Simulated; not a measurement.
# Si4Sc2, RPBE: a self-consistent calculation at fixed positions

Program: an electronic-structure code (development build), plane waves with its own PAW datasets. The cell is a known structure type with other elements put in, then strained and with its atoms displaced. It was generated, and needn't be a real material.

## Input

Lengths are in Å, energies in eV and positions fractional. Keys for the starting density, mixing and convergence are left out.

```yaml
crystal:
  lattice:
    - [3.689412, -0.023129, 0.029969]
    - [1.890409, -7.121966, 0.125588]
    - [-0.029742, 0.055551, -3.737718]
  atoms:
    - { symbol: Si, position: [0.704061, 0.507901, 0.704418] }
    - { symbol: Si, position: [0.257433, 0.498323, 0.25146] }
    - { symbol: Sc, position: [0.094527, 0.790391, 0.734691] }
    - { symbol: Sc, position: [0.9029, 0.216461, 0.23302] }
    - { symbol: Si, position: [0.450671, 0.103915, 0.735099] }
    - { symbol: Si, position: [0.548835, 0.881349, 0.240588] }
kpoints:
  mp_grid: { grid: [5, 3, 5], shift: [0.5, 0.0, 0.0] }
magnetization:
  spin_polarized: false
scf:
  occupations: { method: methfessel_paxton, width: 0.0187 }
  lower_state_search: "off"
hamiltonian:
  pseudopotentials: { kind: paw }
  xc: rpbe
basis:
  ecutwfc: 420
```

## Result

- Free energy: -6838.3819 eV per cell, -1139.7303 eV per atom (its zero depends on the PAW datasets)
- Energy extrapolated to zero smearing: -6838.3819 eV per cell
- Valence electrons: 38
- k-points at the start of the run: 38
- Spin: not polarised

Electrons near each atom are the smooth valence density's integral over a sphere (radii in Å: Si 1.40, Sc 1.40). The spheres may overlap, only waves up to 11 Å⁻¹ are summed, and the values aren't ionic charges.

| Atom | Electrons |
|---|---|
| Si 1 | 3.45 |
| Si 2 | 3.44 |
| Sc 3 | 9.86 |
| Sc 4 | 9.79 |
| Si 5 | 3.48 |
| Si 6 | 3.49 |

Long-wave Fourier components of the smooth valence density, as its integral over the cell times exp(-iG·r), in electrons:

| h k l | d, Å | Re | Im |
|---|---|---|---|
| 0 1 0 | 7.108 | 2.99 | 0.26 |
| 0 0 1 | 3.736 | -0.54 | -0.05 |
| 1 1 0 | 3.581 | 8.29 | -0.24 |
| 1 0 0 | 3.560 | 8.35 | 0.01 |
| 0 2 0 | 3.554 | -9.30 | 0.51 |
| 0 1 -1 | 3.349 | 12.1 | -1.70 |
| 0 1 1 | 3.267 | -11.2 | -0.80 |
| 1 2 0 | 2.928 | -7.19 | 0.14 |
| 1 -1 0 | 2.893 | -5.05 | -0.03 |
| 1 1 -1 | 2.615 | 6.68 | -0.84 |
| 0 2 -1 | 2.615 | 3.25 | -0.68 |
| 1 0 -1 | 2.587 | -5.28 | 0.58 |
| 1 0 1 | 2.567 | 5.48 | 0.41 |
| 1 1 1 | 2.556 | -6.58 | -0.41 |

This state isn't known to be the ground state.
